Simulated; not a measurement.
# WBa2FeO6, r2SCAN: a self-consistent calculation at fixed positions

Program: an electronic-structure code (development build), plane waves with its own PAW datasets. The cell is a known structure type with other elements put in, at an estimated volume. It was generated, and needn't be a real material.

## Input

Lengths are in Å, energies in eV and positions fractional. Keys for the starting density, mixing and convergence are left out.

```yaml
crystal:
  lattice:
    - [0.0, 3.99453275, 3.99453275]
    - [3.99453275, 0.0, 3.99453275]
    - [3.99453275, 3.99453275, 0.0]
  atoms:
    - { symbol: W, position: [0.0, 0.0, 0.0] }
    - { symbol: Ba, position: [0.25, 0.25, 0.25] }
    - { symbol: Ba, position: [0.75, 0.75, 0.75] }
    - { symbol: Fe, position: [0.5, 0.5, 0.5] }
    - { symbol: O, position: [0.776, 0.224, 0.224] }
    - { symbol: O, position: [0.224, 0.776, 0.224] }
    - { symbol: O, position: [0.224, 0.776, 0.776] }
    - { symbol: O, position: [0.776, 0.224, 0.776] }
    - { symbol: O, position: [0.224, 0.224, 0.776] }
    - { symbol: O, position: [0.776, 0.776, 0.224] }
kpoints:
  mp_grid: { grid: [4, 4, 4], shift: [0.0, 0.0, 0.0] }
magnetization:
  spin_polarized: false
scf:
  occupations: { method: fermi_dirac }
  lower_state_search: "off"
hamiltonian:
  pseudopotentials: { kind: paw }
  xc: r2scan
basis:
  ecutwfc: 500
```

## Result

- Free energy: -30230.5029 eV per cell, -3023.0503 eV per atom (its zero depends on the PAW datasets)
- Energy extrapolated to zero smearing: -30230.5024 eV per cell
- Valence electrons: 86
- k-points at the start of the run: 8
- Spin: not polarised

Electrons near each atom are the smooth valence density's integral over a sphere (radii in Å: W 1.40, Ba 1.40, Fe 1.40, O 0.95). The spheres may overlap, only waves up to 11 Å⁻¹ are summed, and the values aren't ionic charges.

| Atom | Electrons |
|---|---|
| W 1 | 15.25 |
| Ba 2 | 7.41 |
| Ba 3 | 7.41 |
| Fe 4 | 15.29 |
| O 5 | 5.89 |
| O 6 | 5.89 |
| O 7 | 5.89 |
| O 8 | 5.89 |
| O 9 | 5.89 |
| O 10 | 5.89 |

Long-wave Fourier components of the smooth valence density, as its integral over the cell times exp(-iG·r), in electrons:

| h k l | d, Å | Re | Im |
|---|---|---|---|
| 0 0 1 | 4.612 | 1.84 | 0.00 |
| 0 1 0 | 4.612 | 1.84 | 0.00 |
| 1 0 0 | 4.612 | 1.84 | 0.00 |
| 1 1 1 | 4.612 | 1.84 | 0.00 |
| 0 1 1 | 3.994 | 22.6 | 0.00 |
| 1 0 1 | 3.994 | 22.6 | 0.00 |
| 1 1 0 | 3.994 | 22.6 | 0.00 |
| 1 2 1 | 2.825 | 15.9 | 0.00 |
| 2 1 1 | 2.825 | 15.9 | 0.00 |
| 0 1 -1 | 2.825 | 15.9 | 0.00 |
| 1 0 -1 | 2.825 | 15.9 | 0.00 |
| 1 1 2 | 2.825 | 15.9 | 0.00 |
| 1 -1 0 | 2.825 | 15.9 | 0.00 |
| 0 1 2 | 2.409 | -5.60 | 0.00 |

This state isn't known to be the ground state.
